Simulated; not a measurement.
# F2HNa, a composed functional: a self-consistent calculation at fixed positions

Program: an electronic-structure code (development build), plane waves with its own PAW datasets. The cell is a crystal's, with a point defect. It was generated, and needn't be a real material.

## Input

Lengths are in Å, energies in eV and positions fractional. Keys for the starting density, mixing and convergence are left out.

```yaml
crystal:
  lattice:
    - [1.728884, 2.895255, 0.082154]
    - [-1.58592, 2.812714, 0.032377]
    - [0.018017, -1.815413, 4.517478]
  atoms:
    - { symbol: F, position: [0.521791, 0.503194, 0.486019] }
    - { symbol: H, position: [0.393352, 0.481678, 0.240656] }
    - { symbol: F, position: [0.573055, 0.620285, 0.763373] }
    - { symbol: Na, position: [0.051277, 0.978482, 0.997946] }
kpoints:
  mp_grid: { grid: [4, 4, 3], shift: [0, 0, 0] }
magnetization:
  spin_polarized: false
scf:
  occupations: { method: fermi_dirac }
hamiltonian:
  pseudopotentials: { kind: paw }
  xc: { preset: r2scan0, exx: 0.188 }
basis:
  ecutwfc: 500
```

## Result

The hybrid ran on the mesh above. Its free energy and density were then corrected to a 6×7×4 mesh, by adding the change that an r2SCAN run showed between the two meshes.

- Free energy: -3115.2909 eV per cell, -778.8227 eV per atom (its zero depends on the PAW datasets)
- Valence electrons: 24
- k-points at the start of the run: 26
- Spin: not polarised

Electrons near each atom are the smooth valence density's integral over a sphere (radii in Å: F 0.96, H 0.66, Na 1.40). The spheres may overlap, only waves up to 11 Å⁻¹ are summed, and the values aren't ionic charges.

| Atom | Electrons |
|---|---|
| F 1 | 7.24 |
| H 2 | 0.83 |
| F 3 | 7.21 |
| Na 4 | 8.59 |

Long-wave Fourier components of the smooth valence density, as its integral over the cell times exp(-iG·r), in electrons:

| h k l | d, Å | Re | Im |
|---|---|---|---|
| 0 0 1 | 4.552 | 2.19 | 4.85 |
| 1 0 0 | 2.887 | -4.25 | 0.55 |
| 1 1 -1 | 2.769 | -3.72 | -1.75 |
| 0 1 0 | 2.744 | -3.08 | 4.40 |
| 1 1 0 | 2.666 | 13.3 | -6.20 |
| 1 0 -1 | 2.647 | 12.9 | 0.96 |
| 0 1 -1 | 2.598 | 14.2 | 3.49 |
| 0 0 2 | 2.276 | 5.27 | 1.84 |
| 1 0 1 | 2.272 | 7.20 | -5.40 |
| 0 1 1 | 2.161 | 6.39 | -1.18 |
| 1 1 -2 | 2.148 | 6.83 | 0.80 |
| 1 1 1 | 2.010 | 5.62 | 0.05 |
| 0 1 -2 | 1.961 | 5.20 | -0.79 |
| 1 0 -2 | 1.954 | 5.49 | -1.42 |

This state isn't known to be the ground state.
